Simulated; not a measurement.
# Sm2Ni2Al8, r2SCAN: a self-consistent calculation at fixed positions

Program: an electronic-structure code (development build), plane waves with its own PAW datasets. The cell matches entry 8100093 of the Crystallography Open Database, at 1.003 times its volume per atom.

## Input

Lengths are in Å, energies in eV and positions fractional. Keys for the starting density, mixing and convergence are left out.

```yaml
crystal:
  lattice:
    - [4.099189, 0.0, 0.0]
    - [2.049594, -7.79935, 0.0]
    - [0.0, 0.0, -6.617084]
  atoms:
    - { symbol: Sm, position: [0.38404, 0.23192, 0.75] }
    - { symbol: Sm, position: [0.61596, 0.76808, 0.25] }
    - { symbol: Ni, position: [0.72547, 0.54906, 0.75] }
    - { symbol: Ni, position: [0.27453, 0.45094, 0.25] }
    - { symbol: Al, position: [0.19004, 0.61992, 0.9473] }
    - { symbol: Al, position: [0.80996, 0.38008, 0.4473] }
    - { symbol: Al, position: [0.80996, 0.38008, 0.0527] }
    - { symbol: Al, position: [0.19004, 0.61992, 0.5527] }
    - { symbol: Al, position: [0.578, 0.844, 0.75] }
    - { symbol: Al, position: [0.422, 0.156, 0.25] }
    - { symbol: Al, position: [0.0, 0.0, 0.0] }
    - { symbol: Al, position: [0.0, 0.0, 0.5] }
kpoints:
  mp_grid: { grid: [5, 3, 3], shift: [0.5, 0.5, 0.0] }
magnetization:
  spin_polarized: false
scf:
  occupations: { method: fermi_dirac, width: 0.0226 }
  lower_state_search: standard
hamiltonian:
  pseudopotentials: { kind: paw }
  xc: r2scan
basis:
  ecutwfc: 500
```

## Result

- Free energy: -32526.7563 eV per cell, -2710.5630 eV per atom (its zero depends on the PAW datasets)
- Energy extrapolated to zero smearing: -32526.7468 eV per cell
- Valence electrons: 92
- k-points at the start of the run: 23 (the crystal's symmetry wasn't imposed)
- Spin: not polarised

Electrons near each atom are the smooth valence density's integral over a sphere (radii in Å: Sm 1.40, Ni 1.38, Al 1.40). The spheres may overlap, only waves up to 11 Å⁻¹ are summed, and the values aren't ionic charges.

| Atom | Electrons |
|---|---|
| Sm 1 | 13.79 |
| Sm 2 | 13.79 |
| Ni 3 | 18.08 |
| Ni 4 | 18.08 |
| Al 5 | 2.31 |
| Al 6 | 2.31 |
| Al 7 | 2.31 |
| Al 8 | 2.31 |
| Al 9 | 2.14 |
| Al 10 | 2.14 |
| Al 11 | 1.98 |
| Al 12 | 1.98 |

Long-wave Fourier components of the smooth valence density, as its integral over the cell times exp(-iG·r), in electrons:

| h k l | d, Å | Re | Im |
|---|---|---|---|
| 0 1 0 | 7.799 | -29.1 | 0.00 |
| 0 1 1 | 5.046 | 10.6 | 0.01 |
| 0 1 -1 | 5.046 | -10.6 | 0.01 |
| 1 0 0 | 3.965 | -18.9 | 0.00 |
| 1 1 0 | 3.965 | -18.9 | 0.00 |
| 0 2 0 | 3.900 | 5.60 | 0.00 |
| 1 0 1 | 3.401 | -15.5 | 0.01 |
| 1 0 -1 | 3.401 | 15.5 | 0.01 |
| 1 1 1 | 3.401 | 15.5 | -0.01 |
| 1 1 -1 | 3.401 | -15.5 | -0.01 |
| 0 2 1 | 3.360 | 20.6 | -0.01 |
| 0 2 -1 | 3.360 | -20.6 | -0.01 |
| 0 0 2 | 3.308 | -45.3 | -0.01 |
| 1 -1 0 | 3.219 | 21.9 | 0.00 |

This state isn't known to be the ground state.
